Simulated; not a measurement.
# Ta2Ga6, a composed functional: a self-consistent calculation at fixed positions

Program: an electronic-structure code (development build), plane waves with its own PAW datasets. The cell is a slab in vacuum. It was generated, and needn't be a real material.

## Input

Lengths are in Å, energies in eV and positions fractional. Keys for the starting density, mixing and convergence are left out.

```yaml
crystal:
  lattice:
    - [3.65528, 0.0, 0.0]
    - [1.850459, -4.677329, 0.0]
    - [0.0, 0.0, 22.90268184]
  atoms:
    - { symbol: Ta, position: [0.126775, 0.744247, 0.48314106] }
    - { symbol: Ta, position: [0.305806, 0.447255, 0.62886443] }
    - { symbol: Ga, position: [0.594078, 0.861056, 0.41236704] }
    - { symbol: Ga, position: [0.724017, 0.599219, 0.55510988] }
    - { symbol: Ga, position: [0.27751, 0.453533, 0.37113558] }
    - { symbol: Ga, position: [0.46191, 0.160483, 0.52140735] }
    - { symbol: Ga, position: [0.861099, 0.317034, 0.44499445] }
    - { symbol: Ga, position: [0.013405, 0.033651, 0.59909849] }
kpoints:
  mp_grid: { grid: [5, 4, 1], shift: [0.0, 0.0, 0.0] }
magnetization:
  spin_polarized: false
scf:
  occupations: { method: fermi_dirac }
  lower_state_search: "off"
hamiltonian:
  pseudopotentials: { kind: paw }
  xc: { exchange: r2scan, correlation: pbe }
efield:
  axis: 3
  dipole_correction: true
basis:
  ecutwfc: 500
```

## Result

- Free energy: -42617.8749 eV per cell, -5327.2344 eV per atom (its zero depends on the PAW datasets)
- Energy extrapolated to zero smearing: -42617.7865 eV per cell
- Valence electrons: 104
- k-points at the start of the run: 11
- Spin: not polarised

Electrons near each atom are the smooth valence density's integral over a sphere (radii in Å: Ta 1.40, Ga 1.40). The spheres may overlap, only waves up to 11 Å⁻¹ are summed, and the values aren't ionic charges.

| Atom | Electrons |
|---|---|
| Ta 1 | 11.43 |
| Ta 2 | 11.00 |
| Ga 3 | 12.22 |
| Ga 4 | 12.52 |
| Ga 5 | 11.91 |
| Ga 6 | 12.40 |
| Ga 7 | 12.34 |
| Ga 8 | 12.20 |

Long-wave Fourier components of the smooth valence density, as its integral over the cell times exp(-iG·r), in electrons:

| h k l | d, Å | Re | Im |
|---|---|---|---|
| 0 0 1 | 22.903 | -89.0 | 1.08 |
| 0 0 2 | 11.451 | 52.2 | -1.23 |
| 0 0 3 | 7.634 | -12.1 | 0.41 |
| 0 0 4 | 5.726 | -14.2 | 0.52 |
| 0 1 0 | 4.677 | -9.47 | -3.39 |
| 0 1 1 | 4.583 | 8.03 | 5.11 |
| 0 1 -1 | 4.583 | 3.52 | -0.97 |
| 0 0 5 | 4.580 | 20.4 | -0.75 |
| 0 1 2 | 4.330 | -1.04 | -3.46 |
| 0 1 -2 | 4.330 | 5.66 | 5.05 |
| 0 1 3 | 3.988 | -5.59 | 0.02 |
| 0 1 -3 | 3.988 | -11.0 | -5.55 |
| 0 0 6 | 3.817 | -12.1 | 0.11 |
| 0 1 4 | 3.622 | 6.93 | 2.78 |

This state isn't known to be the ground state.
